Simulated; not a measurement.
# Te2H2, a composed functional: a self-consistent calculation at fixed positions

Program: an electronic-structure code (development build), plane waves with its own PAW datasets. The cell is a known structure type with other elements put in, then strained and with its atoms displaced. It was generated, and needn't be a real material.

## Input

Lengths are in Å, energies in eV and positions fractional. Keys for the starting density, mixing and convergence are left out.

```yaml
crystal:
  lattice:
    - [1.881723, 3.253819, -0.01281]
    - [-1.859251, 3.240845, -0.008951]
    - [-0.006154, -0.020038, 5.985856]
  atoms:
    - { symbol: Te, position: [0.367671, 0.309026, 0.986836] }
    - { symbol: Te, position: [0.700802, 0.653861, 0.491988] }
    - { symbol: H, position: [0.355928, 0.342413, 0.390548] }
    - { symbol: H, position: [0.57689, 0.693701, 0.881255] }
kpoints:
  mp_grid: { grid: [6, 6, 3], shift: [0.0, 0.0, 0.0] }
magnetization:
  spin_polarized: false
scf:
  occupations: { method: methfessel_paxton, width: 0.0666 }
  lower_state_search: "off"
hamiltonian:
  pseudopotentials: { kind: paw }
  xc: { exchange: pbe, correlation: lyp }
basis:
  ecutwfc: 420
```

## Result

- Free energy: -13980.0884 eV per cell, -3495.0221 eV per atom (its zero depends on the PAW datasets)
- Energy extrapolated to zero smearing: -13980.0882 eV per cell
- Valence electrons: 34
- k-points at the start of the run: 56
- Spin: not polarised

Electrons near each atom are the smooth valence density's integral over a sphere (radii in Å: Te 1.40, H 0.66). The spheres may overlap, only waves up to 11 Å⁻¹ are summed, and the values aren't ionic charges.

| Atom | Electrons |
|---|---|
| Te 1 | 13.97 |
| Te 2 | 13.95 |
| H 3 | 0.54 |
| H 4 | 0.57 |

Long-wave Fourier components of the smooth valence density, as its integral over the cell times exp(-iG·r), in electrons:

| h k l | d, Å | Re | Im |
|---|---|---|---|
| 0 0 1 | 5.986 | -0.05 | 0.48 |
| 1 0 0 | 3.251 | -10.8 | 1.95 |
| 1 1 0 | 3.247 | -10.9 | 1.02 |
| 0 1 0 | 3.232 | -9.89 | -1.02 |
| 0 0 2 | 2.993 | 18.7 | 3.73 |
| 1 0 -1 | 2.863 | -3.88 | -14.0 |
| 1 1 -1 | 2.862 | 1.81 | 14.2 |
| 1 0 1 | 2.851 | -2.89 | -15.0 |
| 1 1 1 | 2.846 | 1.37 | 14.2 |
| 0 1 -1 | 2.846 | 1.60 | -14.8 |
| 0 1 1 | 2.842 | 2.27 | -14.7 |
| 1 1 -2 | 2.208 | -6.74 | 1.80 |
| 1 0 -2 | 2.208 | -7.02 | 3.11 |
| 0 1 -2 | 2.198 | -6.71 | 0.45 |

This state isn't known to be the ground state.
